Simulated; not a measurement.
# GaAs, PBE: a self-consistent calculation at fixed positions

Program: an electronic-structure code (development build), plane waves with its own PAW datasets. The cell matches entry 9008845 of the Crystallography Open Database, at 0.979 times its volume per atom.

## Input

Lengths are in Å, energies in eV and positions fractional. Keys for the starting density, mixing and convergence are left out.

```yaml
crystal:
  lattice:
    - [0.0, 2.807332, 2.807332]
    - [2.807332, 0.0, 2.807332]
    - [2.807332, 2.807332, 0.0]
  atoms:
    - { symbol: Ga, position: [0.0, 0.0, 0.0] }
    - { symbol: As, position: [0.25, 0.25, 0.25] }
kpoints:
  mp_grid: { grid: [6, 6, 6], shift: [0.0, 0.0, 0.0] }
magnetization:
  spin_polarized: false
scf:
  occupations: { method: fermi_dirac }
  lower_state_search: "off"
hamiltonian:
  pseudopotentials: { kind: paw }
  xc: pbe
basis:
  ecutwfc: 420
```

## Result

- Free energy: -8639.7905 eV per cell, -4319.8952 eV per atom (its zero depends on the PAW datasets)
- Energy extrapolated to zero smearing: -8639.7902 eV per cell
- Valence electrons: 28
- k-points at the start of the run: 16
- Spin: not polarised

Electrons near each atom are the smooth valence density's integral over a sphere (radii in Å: Ga 1.40, As 1.40). The spheres may overlap, only waves up to 11 Å⁻¹ are summed, and the values aren't ionic charges.

| Atom | Electrons |
|---|---|
| Ga 1 | 12.19 |
| As 2 | 14.29 |

Long-wave Fourier components of the smooth valence density, as its integral over the cell times exp(-iG·r), in electrons:

| h k l | d, Å | Re | Im |
|---|---|---|---|
| 0 0 1 | 3.242 | 9.44 | -10.6 |
| 0 1 0 | 3.242 | 9.44 | -10.6 |
| 1 0 0 | 3.242 | 9.44 | -10.6 |
| 1 1 1 | 3.242 | 9.44 | 10.6 |
| 0 1 1 | 2.807 | -0.89 | 0.00 |
| 1 0 1 | 2.807 | -0.89 | 0.00 |
| 1 1 0 | 2.807 | -0.89 | 0.00 |
| 1 2 1 | 1.985 | 14.0 | 0.00 |
| 2 1 1 | 1.985 | 14.0 | 0.00 |
| 0 1 -1 | 1.985 | 14.0 | 0.00 |
| 1 0 -1 | 1.985 | 14.0 | 0.00 |
| 1 1 2 | 1.985 | 14.0 | 0.00 |
| 1 -1 0 | 1.985 | 14.0 | 0.00 |
| 0 1 2 | 1.693 | 5.98 | 5.87 |

This state isn't known to be the ground state.
